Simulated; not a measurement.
# FeCr2S4, r2SCAN: a self-consistent calculation at fixed positions

Program: an electronic-structure code (development build), plane waves with its own PAW datasets. The cell is a known structure type with other elements put in, at an estimated volume. It was generated, and needn't be a real material.

## Input

Lengths are in Å, energies in eV and positions fractional. Keys for the starting density, mixing and convergence are left out.

```yaml
crystal:
  lattice:
    - [0.0, 3.371772, 0.0]
    - [5.840022, 0.0, 0.0]
    - [-2.909779, 1.685886, -5.860614]
  atoms:
    - { symbol: Fe, position: [0.0, 0.0, 0.0] }
    - { symbol: Cr, position: [0.25, 0.75, 0.5] }
    - { symbol: Cr, position: [0.75, 0.25, 0.5] }
    - { symbol: S, position: [0.375, 0.95833, 0.25] }
    - { symbol: S, position: [0.625, 0.04167, 0.75] }
    - { symbol: S, position: [0.875, 0.45833, 0.25] }
    - { symbol: S, position: [0.125, 0.54167, 0.75] }
kpoints:
  mp_grid: { grid: [6, 4, 3], shift: [0.0, 0.0, 0.5] }
magnetization:
  spin_polarized: false
scf:
  occupations: { method: fermi_dirac, width: 0.1111 }
  lower_state_search: "off"
hamiltonian:
  pseudopotentials: { kind: paw }
  xc: r2scan
basis:
  ecutwfc: 500
```

## Result

- Free energy: -14876.2814 eV per cell, -2125.1831 eV per atom (its zero depends on the PAW datasets)
- Energy extrapolated to zero smearing: -14876.0884 eV per cell
- Valence electrons: 68
- k-points at the start of the run: 38
- Spin: not polarised

Electrons near each atom are the smooth valence density's integral over a sphere (radii in Å: Fe 1.40, Cr 1.40, S 1.32). The spheres may overlap, only waves up to 11 Å⁻¹ are summed, and the values aren't ionic charges.

| Atom | Electrons |
|---|---|
| Fe 1 | 15.63 |
| Cr 2 | 13.37 |
| Cr 3 | 13.37 |
| S 4 | 5.45 |
| S 5 | 5.45 |
| S 6 | 5.36 |
| S 7 | 5.36 |

Long-wave Fourier components of the smooth valence density, as its integral over the cell times exp(-iG·r), in electrons:

| h k l | d, Å | Re | Im |
|---|---|---|---|
| 0 0 1 | 5.861 | -10.2 | 0.00 |
| 0 1 0 | 5.231 | 14.0 | 0.00 |
| 0 1 -1 | 5.223 | 14.1 | 0.00 |
| 0 1 1 | 3.250 | 11.9 | 0.00 |
| 0 1 -2 | 3.245 | 11.8 | 0.00 |
| 1 0 0 | 3.240 | 11.9 | 0.00 |
| 1 0 1 | 3.240 | 11.9 | 0.00 |
| 0 0 2 | 2.930 | 19.6 | 0.00 |
| 1 1 0 | 2.920 | 24.6 | 0.00 |
| 1 -1 1 | 2.920 | 24.6 | 0.00 |
| 0 2 -1 | 2.920 | 24.6 | 0.00 |
| 0 2 0 | 2.615 | 0.44 | 0.00 |
| 1 1 1 | 2.615 | -13.2 | 0.00 |
| 1 -1 0 | 2.615 | -13.2 | 0.00 |

This state isn't known to be the ground state.
